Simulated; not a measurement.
# N8, a composed functional: a self-consistent calculation at fixed positions

Program: an electronic-structure code (development build), plane waves with its own PAW datasets. The cell is strained, with displaced atoms. It was generated, and needn't be a real material.

## Input

Lengths are in Å, energies in eV and positions fractional. Keys for the starting density, mixing and convergence are left out.

```yaml
crystal:
  lattice:
    - [5.61259453, 0.0015012, -0.01994]
    - [0.0015012, 5.541761, 0.01059864]
    - [-0.01994, 0.01059864, 5.58226744]
  atoms:
    - { symbol: "N", position: [0.06239023, 0.06216029, 0.06778996] }
    - { symbol: "N", position: [0.43281868, 0.96098294, 0.55441727] }
    - { symbol: "N", position: [0.55165214, 0.45346228, 0.94019061] }
    - { symbol: "N", position: [0.94318366, 0.5763603, 0.4319829] }
    - { symbol: "N", position: [0.96648043, 0.94250733, 0.9561438] }
    - { symbol: "N", position: [0.55195426, 0.06440618, 0.4579722] }
    - { symbol: "N", position: [0.43887364, 0.54573782, 0.04833764] }
    - { symbol: "N", position: [0.05447163, 0.44479912, 0.54502425] }
kpoints:
  mp_grid: { grid: [2, 3, 2], shift: [0, 0, 0] }
magnetization:
  spin_polarized: false
scf:
  occupations: { method: fermi_dirac }
hamiltonian:
  pseudopotentials: { kind: paw }
  xc:
    exchange: pbe
    correlation: pbe
    exx: { coeff: 0.179, omega: 0.163 }
basis:
  ecutwfc: 420
```

## Result

The hybrid ran on the mesh above. Its free energy and density were then corrected to a 3×3×3 mesh, by adding the change that a PBE run showed between the two meshes.

- Free energy: -3070.0240 eV per cell, -383.7530 eV per atom (its zero depends on the PAW datasets)
- Valence electrons: 40
- k-points at the start of the run: 8
- Spin: not polarised

Electrons near each atom are the smooth valence density's integral over a sphere (radii in Å: N 1.02). The spheres may overlap, only waves up to 11 Å⁻¹ are summed, and the values aren't ionic charges.

| Atom | Electrons |
|---|---|
| N 1 | 5.71 |
| N 2 | 5.80 |
| N 3 | 5.87 |
| N 4 | 5.36 |
| N 5 | 5.70 |
| N 6 | 5.80 |
| N 7 | 5.87 |
| N 8 | 5.36 |

Long-wave Fourier components of the smooth valence density, as its integral over the cell times exp(-iG·r), in electrons:

| h k l | d, Å | Re | Im |
|---|---|---|---|
| 1 0 0 | 5.612 | 0.21 | -1.33 |
| 0 0 1 | 5.582 | -0.08 | -0.58 |
| 0 1 0 | 5.542 | 0.03 | -0.27 |
| 1 0 -1 | 3.972 | 0.12 | 0.93 |
| 1 1 0 | 3.945 | 0.17 | 0.27 |
| 1 0 1 | 3.944 | 0.20 | -1.90 |
| 1 -1 0 | 3.942 | 0.66 | -1.81 |
| 0 1 1 | 3.940 | -0.54 | 0.22 |
| 0 1 -1 | 3.925 | -0.81 | 0.23 |
| 1 -1 -1 | 3.232 | 22.5 | 1.05 |
| 1 1 -1 | 3.225 | 22.5 | -1.01 |
| 1 1 1 | 3.218 | 22.8 | -0.51 |
| 1 -1 1 | 3.208 | 22.5 | 0.42 |
| 2 0 0 | 2.806 | 18.5 | -0.14 |

This state isn't known to be the ground state.
